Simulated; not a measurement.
# Lu4Au2, PBE with spin-orbit coupling: a self-consistent calculation at fixed positions

Program: an electronic-structure code (development build), plane waves with its own PAW datasets. The cell is a known structure type with other elements put in, at an estimated volume. It was generated, and needn't be a real material.

## Input

Lengths are in Å, energies in eV and positions fractional. Keys for the starting density, mixing and convergence are left out.

```yaml
crystal:
  lattice:
    - [6.063631, 0.0, 0.0]
    - [0.0, 6.063631, 0.0]
    - [0.0, 0.0, 4.054905]
  atoms:
    - { symbol: Lu, position: [0.306, 0.306, 0.0] }
    - { symbol: Lu, position: [0.194, 0.806, 0.5] }
    - { symbol: Lu, position: [0.694, 0.694, 0.0] }
    - { symbol: Lu, position: [0.806, 0.194, 0.5] }
    - { symbol: Au, position: [0.0, 0.0, 0.0] }
    - { symbol: Au, position: [0.5, 0.5, 0.5] }
kpoints:
  mp_grid: { grid: [3, 3, 5], shift: [0.0, 0.0, 0.0] }
magnetization:
  noncollinear: true
  spin_orbit: true
scf:
  occupations: { method: fermi_dirac }
hamiltonian:
  pseudopotentials: { kind: paw_fr }
  xc: pbe
basis:
  ecutwfc: 420
```

## Result

- Free energy: -85372.0724 eV per cell, -14228.6787 eV per atom (its zero depends on the PAW datasets)
- Energy extrapolated to zero smearing: -85371.9657 eV per cell
- Valence electrons: 138
- k-points at the start of the run: 9
- Spin: spinor wavefunctions, with every site's spin moment under 0.01 μB

Electrons near each atom are the smooth valence density's integral over a sphere (radii in Å: Lu 1.40, Au 1.40). The spheres may overlap, only waves up to 11 Å⁻¹ are summed, and the values aren't ionic charges.

| Atom | Electrons |
|---|---|
| Lu 1 | 23.06 |
| Lu 2 | 23.06 |
| Lu 3 | 23.06 |
| Lu 4 | 23.06 |
| Au 5 | 18.42 |
| Au 6 | 18.42 |

Long-wave Fourier components of the smooth valence density, as its integral over the cell times exp(-iG·r), in electrons:

| h k l | d, Å | Re | Im |
|---|---|---|---|
| 1 1 0 | 4.288 | 39.4 | 0.00 |
| 1 -1 0 | 4.288 | 39.4 | 0.00 |
| 0 1 1 | 3.371 | 0.46 | 0.00 |
| 0 1 -1 | 3.371 | 0.46 | 0.00 |
| 1 0 1 | 3.371 | 0.46 | 0.00 |
| 1 0 -1 | 3.371 | 0.46 | 0.00 |
| 0 2 0 | 3.032 | -29.1 | 0.00 |
| 2 0 0 | 3.032 | -29.1 | 0.00 |
| 1 1 1 | 2.946 | -59.8 | 0.00 |
| 1 1 -1 | 2.946 | -59.8 | 0.00 |
| 1 -1 1 | 2.946 | 59.8 | 0.00 |
| 1 -1 -1 | 2.946 | 59.8 | 0.00 |
| 1 2 0 | 2.712 | 39.1 | 0.00 |
| 1 -2 0 | 2.712 | -39.1 | 0.00 |

This state isn't known to be the ground state.
